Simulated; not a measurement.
# PbSe, PBEsol with spin-orbit coupling: a self-consistent calculation at fixed positions

Program: an electronic-structure code (development build), plane waves with its own PAW datasets. The cell matches entry 9011359 of the Crystallography Open Database, at 1.044 times its volume per atom.

## Input

Lengths are in Å, energies in eV and positions fractional. Keys for the starting density, mixing and convergence are left out.

```yaml
crystal:
  lattice:
    - [0.0, 3.09633314, 3.09633314]
    - [3.09633314, 0.0, 3.09633314]
    - [3.09633314, 3.09633314, 0.0]
  atoms:
    - { symbol: Pb, position: [0.0, 0.0, 0.0] }
    - { symbol: Se, position: [0.5, 0.5, 0.5] }
kpoints:
  mp_grid: { grid: [5, 5, 5], shift: [0.0, 0.0, 0.0] }
magnetization:
  noncollinear: true
  spin_orbit: true
scf:
  occupations: { method: fermi_dirac }
hamiltonian:
  pseudopotentials: { kind: paw_fr }
  xc: pbesol
basis:
  ecutwfc: 420
```

## Result

- Free energy: -17217.9724 eV per cell, -8608.9862 eV per atom (its zero depends on the PAW datasets)
- Energy extrapolated to zero smearing: -17217.9703 eV per cell
- Valence electrons: 30
- k-points at the start of the run: 10
- Spin: spinor wavefunctions, with every site's spin moment under 0.01 μB

Electrons near each atom are the smooth valence density's integral over a sphere (radii in Å: Pb 1.40, Se 1.40). The spheres may overlap, only waves up to 11 Å⁻¹ are summed, and the values aren't ionic charges.

| Atom | Electrons |
|---|---|
| Pb 1 | 11.89 |
| Se 2 | 14.92 |

Long-wave Fourier components of the smooth valence density, as its integral over the cell times exp(-iG·r), in electrons:

| h k l | d, Å | Re | Im |
|---|---|---|---|
| 1 1 1 | 3.575 | -3.33 | 0.00 |
| 0 0 1 | 3.575 | -3.33 | 0.00 |
| 0 1 0 | 3.575 | -3.33 | 0.00 |
| 1 0 0 | 3.575 | -3.33 | 0.00 |
| 0 1 1 | 3.096 | 18.8 | 0.00 |
| 1 0 1 | 3.096 | 18.8 | 0.00 |
| 1 1 0 | 3.096 | 18.8 | 0.00 |
| 1 2 1 | 2.189 | 13.4 | 0.00 |
| 2 1 1 | 2.189 | 13.4 | 0.00 |
| 0 1 -1 | 2.189 | 13.4 | 0.00 |
| 1 0 -1 | 2.189 | 13.4 | 0.00 |
| 1 1 2 | 2.189 | 13.4 | 0.00 |
| 1 -1 0 | 2.189 | 13.4 | 0.00 |
| 0 2 1 | 1.867 | -3.44 | 0.00 |

This state isn't known to be the ground state.
